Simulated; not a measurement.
# BeSe, PBEsol: a self-consistent calculation at fixed positions

Program: an electronic-structure code (development build), plane waves with its own PAW datasets. The cell matches entry 9008837 of the Crystallography Open Database, at 0.979 times its volume per atom.

## Input

Lengths are in Å, energies in eV and positions fractional. Keys for the starting density, mixing and convergence are left out.

```yaml
crystal:
  lattice:
    - [0.0, 2.516661, 2.516661]
    - [2.516661, 0.0, 2.516661]
    - [2.516661, 2.516661, 0.0]
  atoms:
    - { symbol: Be, position: [0.0, 0.0, 0.0] }
    - { symbol: Se, position: [0.25, 0.25, 0.25] }
kpoints:
  mp_grid: { grid: [6, 6, 6], shift: [0.0, 0.0, 0.0] }
magnetization:
  spin_polarized: false
scf:
  occupations: { method: fermi_dirac }
  lower_state_search: "off"
hamiltonian:
  pseudopotentials: { kind: paw }
  xc: pbesol
basis:
  ecutwfc: 420
```

## Result

- Free energy: -5516.1294 eV per cell, -2758.0647 eV per atom (its zero depends on the PAW datasets)
- Energy extrapolated to zero smearing: -5516.1294 eV per cell
- Valence electrons: 18
- k-points at the start of the run: 16
- Spin: not polarised

Electrons near each atom are the smooth valence density's integral over a sphere (radii in Å: Be 1.31, Se 1.40). The spheres may overlap, only waves up to 11 Å⁻¹ are summed, and the values aren't ionic charges.

| Atom | Electrons |
|---|---|
| Be 1 | 2.34 |
| Se 2 | 15.36 |

Long-wave Fourier components of the smooth valence density, as its integral over the cell times exp(-iG·r), in electrons:

| h k l | d, Å | Re | Im |
|---|---|---|---|
| 0 0 1 | 2.906 | 0.53 | -10.7 |
| 0 1 0 | 2.906 | 0.53 | -10.7 |
| 1 0 0 | 2.906 | 0.53 | -10.7 |
| 1 1 1 | 2.906 | 0.53 | 10.7 |
| 0 1 1 | 2.517 | -9.30 | 0.00 |
| 1 0 1 | 2.517 | -9.30 | 0.00 |
| 1 1 0 | 2.517 | -9.30 | 0.00 |
| 0 1 -1 | 1.780 | 6.85 | 0.00 |
| 1 0 -1 | 1.780 | 6.85 | 0.00 |
| 1 1 2 | 1.780 | 6.85 | 0.00 |
| 1 2 1 | 1.780 | 6.85 | 0.00 |
| 1 -1 0 | 1.780 | 6.85 | 0.00 |
| 2 1 1 | 1.780 | 6.85 | 0.00 |
| 0 1 2 | 1.518 | -0.11 | 5.64 |

This state isn't known to be the ground state.
